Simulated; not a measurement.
# PrSi2Ir3, PBE: a self-consistent calculation at fixed positions

Program: an electronic-structure code (development build), plane waves with its own PAW datasets. The cell is a known structure type with other elements put in, then strained and with its atoms displaced. It was generated, and needn't be a real material.

## Input

Lengths are in Å, energies in eV and positions fractional. Keys for the starting density, mixing and convergence are left out.

```yaml
crystal:
  lattice:
    - [5.927466, -0.001772, 0.014717]
    - [-2.965268, 5.035162, -0.061563]
    - [0.007965, -0.033875, 3.199966]
  atoms:
    - { symbol: Pr, position: [0.00272, 0.001818, 0.00285] }
    - { symbol: Si, position: [0.328035, 0.658914, 0.011826] }
    - { symbol: Si, position: [0.667628, 0.338545, 0.995916] }
    - { symbol: Ir, position: [0.496523, 0.99552, 0.495199] }
    - { symbol: Ir, position: [0.507423, 0.50676, 0.495518] }
    - { symbol: Ir, position: [0.996142, 0.498173, 0.510096] }
kpoints:
  mp_grid: { grid: [4, 4, 6], shift: [0.5, 0.5, 0.0] }
magnetization:
  spin_polarized: false
scf:
  occupations: { method: fermi_dirac }
  lower_state_search: "off"
hamiltonian:
  pseudopotentials: { kind: paw }
  xc: pbe
basis:
  ecutwfc: 420
```

## Result

- Free energy: -44015.1134 eV per cell, -7335.8522 eV per atom (its zero depends on the PAW datasets)
- Energy extrapolated to zero smearing: -44014.8398 eV per cell
- Valence electrons: 72
- k-points at the start of the run: 48
- Spin: not polarised

Electrons near each atom are the smooth valence density's integral over a sphere (radii in Å: Pr 1.40, Si 1.40, Ir 1.40). The spheres may overlap, only waves up to 11 Å⁻¹ are summed, and the values aren't ionic charges.

| Atom | Electrons |
|---|---|
| Pr 1 | 10.46 |
| Si 2 | 4.68 |
| Si 3 | 4.68 |
| Ir 4 | 16.38 |
| Ir 5 | 16.42 |
| Ir 6 | 16.41 |

Long-wave Fourier components of the smooth valence density, as its integral over the cell times exp(-iG·r), in electrons:

| h k l | d, Å | Re | Im |
|---|---|---|---|
| 1 -1 0 | 5.109 | -7.07 | -0.22 |
| 1 0 0 | 5.107 | -7.06 | 0.49 |
| 0 1 0 | 5.033 | -7.30 | 0.70 |
| 0 0 1 | 3.199 | -23.1 | -0.13 |
| 2 -1 0 | 2.964 | -2.39 | 0.21 |
| 1 -2 0 | 2.921 | -2.45 | 0.01 |
| 1 1 0 | 2.920 | -2.48 | -1.82 |
| 1 -1 1 | 2.730 | 13.1 | -0.57 |
| 0 1 -1 | 2.727 | 12.8 | 0.07 |
| 1 0 -1 | 2.719 | 13.0 | -1.58 |
| 1 0 1 | 2.703 | 12.7 | 0.52 |
| 1 -1 -1 | 2.693 | 12.7 | 0.68 |
| 0 1 1 | 2.674 | 12.7 | -1.22 |
| 2 -2 0 | 2.554 | 28.6 | -0.03 |

This state isn't known to be the ground state.
